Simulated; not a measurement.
# F6TlCs3, PBE: a self-consistent calculation at fixed positions

Program: an electronic-structure code (development build), plane waves with its own PAW datasets. The cell is strained, with displaced atoms. It was generated, and needn't be a real material.

## Input

Lengths are in Å, energies in eV and positions fractional. Keys for the starting density, mixing and convergence are left out.

```yaml
crystal:
  lattice:
    - [0.02671, 6.702008, 0.024936]
    - [6.713801, 0.02671, 0.032291]
    - [3.347333, 3.346658, -4.770926]
  atoms:
    - { symbol: F, position: [0.007372, 0.286247, 0.002919] }
    - { symbol: F, position: [0.286995, 0.003111, 0.99949] }
    - { symbol: F, position: [0.99111, 0.722228, 0.999611] }
    - { symbol: F, position: [0.70854, 0.996585, 0.997307] }
    - { symbol: Tl, position: [0.006256, 0.006846, 0.99177] }
    - { symbol: F, position: [0.218431, 0.202614, 0.578642] }
    - { symbol: F, position: [0.799954, 0.786299, 0.416243] }
    - { symbol: Cs, position: [0.498895, 0.488825, 0.011552] }
    - { symbol: Cs, position: [0.747328, 0.243045, 0.501968] }
    - { symbol: Cs, position: [0.254917, 0.74369, 0.500724] }
kpoints:
  mp_grid: { grid: [3, 3, 4], shift: [0.0, 0.0, 0.0] }
magnetization:
  spin_polarized: false
scf:
  occupations: { method: fermi_dirac, width: 0.0201 }
  lower_state_search: "off"
hamiltonian:
  pseudopotentials: { kind: paw }
  xc: pbe
basis:
  ecutwfc: 420
```

## Result

- Free energy: -33310.0012 eV per cell, -3331.0001 eV per atom (its zero depends on the PAW datasets)
- Energy extrapolated to zero smearing: -33310.0012 eV per cell
- Valence electrons: 82
- k-points at the start of the run: 19
- Spin: not polarised

Electrons near each atom are the smooth valence density's integral over a sphere (radii in Å: F 0.96, Tl 1.40, Cs 1.40). The spheres may overlap, only waves up to 11 Å⁻¹ are summed, and the values aren't ionic charges.

| Atom | Electrons |
|---|---|
| F 1 | 6.79 |
| F 2 | 6.80 |
| F 3 | 6.81 |
| F 4 | 6.77 |
| Tl 5 | 12.49 |
| F 6 | 6.76 |
| F 7 | 6.74 |
| Cs 8 | 6.70 |
| Cs 9 | 6.72 |
| Cs 10 | 6.72 |

Long-wave Fourier components of the smooth valence density, as its integral over the cell times exp(-iG·r), in electrons:

| h k l | d, Å | Re | Im |
|---|---|---|---|
| 0 1 0 | 5.526 | 18.3 | -0.65 |
| 1 0 0 | 5.514 | 17.2 | -0.58 |
| 0 1 1 | 5.477 | 17.9 | 0.50 |
| 1 0 1 | 5.476 | 17.7 | 0.25 |
| 0 0 1 | 4.799 | 18.7 | 0.02 |
| 1 1 1 | 4.762 | 10.1 | -0.63 |
| 1 -1 0 | 4.724 | 12.1 | -1.08 |
| 1 1 0 | 3.401 | 2.63 | 0.18 |
| 1 -1 1 | 3.369 | 4.15 | 0.18 |
| 1 -1 -1 | 3.364 | 4.04 | 0.41 |
| 1 1 2 | 3.360 | 1.96 | -0.04 |
| 0 2 1 | 3.357 | 31.5 | 2.33 |
| 2 0 1 | 3.351 | 31.8 | -2.12 |
| 0 1 -1 | 2.899 | 5.08 | -1.25 |

This state isn't known to be the ground state.
